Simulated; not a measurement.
# Cr2Ce2S4O2, r2SCAN +U: a self-consistent calculation at fixed positions

Program: an electronic-structure code (development build), plane waves with its own PAW datasets. The cell matches entry 2106301 of the Crystallography Open Database, at 1.012 times its volume per atom.

## Input

Lengths are in Å, energies in eV and positions fractional. Keys for the starting density, mixing and convergence are left out.

```yaml
crystal:
  lattice:
    - [0.0, 0.0, 3.717131]
    - [0.009747, -7.981331, 0.0]
    - [5.780976, 0.0, 1.858565]
  atoms:
    - { symbol: Cr, position: [0.5, 0.5, 0.0], spin: 3.0 }
    - { symbol: Cr, position: [0.0, 0.0, 0.0], spin: 3.0 }
    - { symbol: Ce, position: [0.26555, 0.79203, 0.4689], spin: 1.0 }
    - { symbol: Ce, position: [0.73445, 0.20797, 0.5311], spin: 1.0 }
    - { symbol: S, position: [0.5426, 0.8019, 0.9148] }
    - { symbol: S, position: [0.4574, 0.1981, 0.0852] }
    - { symbol: O, position: [0.8348, 0.9404, 0.3304] }
    - { symbol: O, position: [0.1652, 0.0596, 0.6696] }
    - { symbol: S, position: [0.865, 0.5299, 0.27] }
    - { symbol: S, position: [0.135, 0.4701, 0.73] }
kpoints:
  mp_grid: { grid: [5, 3, 3], shift: [0.0, 0.5, 0.0] }
magnetization:
  spin_polarized: true
scf:
  occupations: { method: fermi_dirac }
hamiltonian:
  pseudopotentials: { kind: paw }
  xc: r2scan
  hubbard:
    sites:
      - { species: Ce, l: f, u_eff: 2.59 }
      - { species: Cr, l: d, u_eff: 6.51 }
    projectors: all-electron-ortho-atomic
total_charge: -1
basis:
  ecutwfc: 500
```

## Result

- Free energy: -24704.1052 eV per cell, -2470.4105 eV per atom (its zero depends on the PAW datasets)
- Energy extrapolated to zero smearing: -24704.0843 eV per cell
- Valence electrons: 89
- k-points at the start of the run: 23 (the crystal's symmetry wasn't imposed)
- Spin: collinear
- Total spin moment of the cell: about 9.0 μB

Electrons near each atom are the smooth valence density's integral over a sphere (radii in Å: Cr 1.40, Ce 1.40, S 1.32, O 0.95). The spheres may overlap, only waves up to 11 Å⁻¹ are summed, and the values aren't ionic charges. The spin moments are the program's own, from other spheres that don't overlap.

| Atom | Electrons | Spin moment, μB |
|---|---|---|
| Cr 1 | 13.34 | 3.43 |
| Cr 2 | 13.57 | 2.98 |
| Ce 3 | 9.37 | 0.95 |
| Ce 4 | 9.37 | 0.95 |
| S 5 | 5.53 | -0.16 |
| S 6 | 5.53 | -0.16 |
| O 7 | 5.81 | -0.02 |
| O 8 | 5.81 | -0.02 |
| S 9 | 5.54 | -0.16 |
| S 10 | 5.54 | -0.16 |

Long-wave Fourier components of the smooth valence density, as its integral over the cell times exp(-iG·r), in electrons:

| h k l | d, Å | Re | Im |
|---|---|---|---|
| 0 1 0 | 7.981 | 8.98 | 0.00 |
| 0 0 1 | 5.781 | 8.81 | 0.00 |
| 0 1 1 | 4.685 | -1.60 | 0.00 |
| 0 1 -1 | 4.679 | -9.14 | 0.00 |
| 0 2 0 | 3.991 | 18.8 | 0.00 |
| 1 0 0 | 3.539 | 1.90 | 0.00 |
| 1 0 1 | 3.539 | 1.90 | 0.00 |
| 0 2 1 | 3.286 | 22.8 | 0.00 |
| 0 2 -1 | 3.282 | 17.6 | 0.00 |
| 1 -1 0 | 3.236 | 13.4 | 0.00 |
| 1 1 1 | 3.236 | 13.4 | 0.00 |
| 1 1 0 | 3.235 | 22.5 | 0.00 |
| 1 -1 1 | 3.235 | 22.5 | 0.00 |
| 0 0 2 | 2.890 | 19.1 | 0.00 |

This state isn't known to be the ground state. An open f shell has many self-consistent states, and a run often ends in a higher one.
